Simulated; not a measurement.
# O6B2Tl6, PBE: a self-consistent calculation at fixed positions

Program: an electronic-structure code (development build), plane waves with its own PAW datasets. The cell matches entry 1511279 of the Crystallography Open Database, at 1.042 times its volume per atom.

## Input

Lengths are in Å, energies in eV and positions fractional. Keys for the starting density, mixing and convergence are left out.

```yaml
crystal:
  lattice:
    - [9.403806, 0.0, 0.0]
    - [-4.701903, 8.143939, 0.0]
    - [0.0, 0.0, 3.827425]
  atoms:
    - { symbol: O, position: [0.5695, 0.1593, 0.25] }
    - { symbol: O, position: [0.4102, 0.5695, 0.75] }
    - { symbol: O, position: [0.8407, 0.4102, 0.25] }
    - { symbol: O, position: [0.4305, 0.8407, 0.75] }
    - { symbol: O, position: [0.5898, 0.4305, 0.25] }
    - { symbol: O, position: [0.1593, 0.5898, 0.75] }
    - { symbol: B, position: [0.6667, 0.3333, 0.25] }
    - { symbol: B, position: [0.3334, 0.6667, 0.75] }
    - { symbol: Tl, position: [0.2963, 0.3551, 0.25] }
    - { symbol: Tl, position: [0.9412, 0.2963, 0.75] }
    - { symbol: Tl, position: [0.6449, 0.9412, 0.25] }
    - { symbol: Tl, position: [0.7037, 0.6449, 0.75] }
    - { symbol: Tl, position: [0.0588, 0.7037, 0.25] }
    - { symbol: Tl, position: [0.3551, 0.0588, 0.75] }
kpoints:
  mp_grid: { grid: [3, 3, 5], shift: [0.0, 0.0, 0.0] }
magnetization:
  spin_polarized: false
scf:
  occupations: { method: fermi_dirac }
  lower_state_search: "off"
hamiltonian:
  pseudopotentials: { kind: paw }
  xc: pbe
basis:
  ecutwfc: 420
```

## Result

- Free energy: -72385.1081 eV per cell, -5170.3649 eV per atom (its zero depends on the PAW datasets)
- Energy extrapolated to zero smearing: -72385.1081 eV per cell
- Valence electrons: 120
- k-points at the start of the run: 15
- Spin: not polarised

Electrons near each atom are the smooth valence density's integral over a sphere (radii in Å: O 0.95, B 1.15, Tl 1.40). The spheres may overlap, only waves up to 11 Å⁻¹ are summed, and the values aren't ionic charges.

| Atom | Electrons |
|---|---|
| O 1 | 5.75 |
| O 2 | 5.75 |
| O 3 | 5.75 |
| O 4 | 5.75 |
| O 5 | 5.75 |
| O 6 | 5.75 |
| B 7 | 4.80 |
| B 8 | 4.80 |
| Tl 9 | 11.17 |
| Tl 10 | 11.17 |
| Tl 11 | 11.17 |
| Tl 12 | 11.17 |
| Tl 13 | 11.17 |
| Tl 14 | 11.17 |

Long-wave Fourier components of the smooth valence density, as its integral over the cell times exp(-iG·r), in electrons:

| h k l | d, Å | Re | Im |
|---|---|---|---|
| 0 1 0 | 8.144 | -15.9 | 0.00 |
| 1 0 0 | 8.144 | -15.9 | 0.00 |
| 1 -1 0 | 8.144 | -15.9 | 0.00 |
| 1 1 0 | 4.702 | -13.3 | 0.00 |
| 1 -2 0 | 4.702 | -13.3 | 0.00 |
| 2 -1 0 | 4.702 | -13.3 | 0.00 |
| 0 2 0 | 4.072 | -1.28 | 0.00 |
| 2 0 0 | 4.072 | -1.28 | 0.00 |
| 2 -2 0 | 4.072 | -1.28 | 0.00 |
| 0 1 1 | 3.464 | -11.8 | 0.00 |
| 0 1 -1 | 3.464 | 11.8 | 0.00 |
| 1 0 1 | 3.464 | 11.8 | 0.00 |
| 1 0 -1 | 3.464 | -11.8 | 0.00 |
| 1 -1 1 | 3.464 | -11.8 | 0.00 |

This state isn't known to be the ground state.
